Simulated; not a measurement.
# SnHfPd, r2SCAN: a self-consistent calculation at fixed positions

Program: an electronic-structure code (development build), plane waves with its own PAW datasets. The cell matches entry 1527754 of the Crystallography Open Database, at 1.008 times its volume per atom.

## Input

Lengths are in Å, energies in eV and positions fractional. Keys for the starting density, mixing and convergence are left out.

```yaml
crystal:
  lattice:
    - [0.0, 3.157657, 3.157657]
    - [3.157657, 0.0, 3.157657]
    - [3.157657, 3.157657, 0.0]
  atoms:
    - { symbol: Sn, position: [0.5, 0.5, 0.5] }
    - { symbol: Hf, position: [0.0, 0.0, 0.0] }
    - { symbol: Pd, position: [0.25, 0.25, 0.25] }
kpoints:
  mp_grid: { grid: [5, 5, 5], shift: [0.0, 0.0, 0.0] }
magnetization:
  spin_polarized: false
scf:
  occupations: { method: cold, width: 0.0225 }
  lower_state_search: "off"
hamiltonian:
  pseudopotentials: { kind: paw }
  xc: r2scan
basis:
  ecutwfc: 500
```

## Result

- Free energy: -28759.7620 eV per cell, -9586.5873 eV per atom (its zero depends on the PAW datasets)
- Energy extrapolated to zero smearing: -28759.7620 eV per cell
- Valence electrons: 58
- k-points at the start of the run: 10
- Spin: not polarised

Electrons near each atom are the smooth valence density's integral over a sphere (radii in Å: Sn 1.40, Hf 1.40, Pd 1.40). The spheres may overlap, only waves up to 11 Å⁻¹ are summed, and the values aren't ionic charges.

| Atom | Electrons |
|---|---|
| Sn 1 | 12.46 |
| Hf 2 | 23.88 |
| Pd 3 | 17.68 |

Long-wave Fourier components of the smooth valence density, as its integral over the cell times exp(-iG·r), in electrons:

| h k l | d, Å | Re | Im |
|---|---|---|---|
| 0 0 1 | 3.646 | 9.87 | -13.3 |
| 0 1 0 | 3.646 | 9.87 | -13.3 |
| 1 0 0 | 3.646 | 9.87 | -13.3 |
| 1 1 1 | 3.646 | 9.87 | 13.3 |
| 0 1 1 | 3.158 | 14.3 | 0.00 |
| 1 0 1 | 3.158 | 14.3 | 0.00 |
| 1 1 0 | 3.158 | 14.3 | 0.00 |
| 0 1 -1 | 2.233 | 28.2 | 0.00 |
| 1 0 -1 | 2.233 | 28.2 | 0.00 |
| 1 1 2 | 2.233 | 28.2 | 0.00 |
| 1 2 1 | 2.233 | 28.2 | 0.00 |
| 1 -1 0 | 2.233 | 28.2 | 0.00 |
| 2 1 1 | 2.233 | 28.2 | 0.00 |
| 0 1 2 | 1.904 | 6.61 | 6.68 |

This state isn't known to be the ground state.
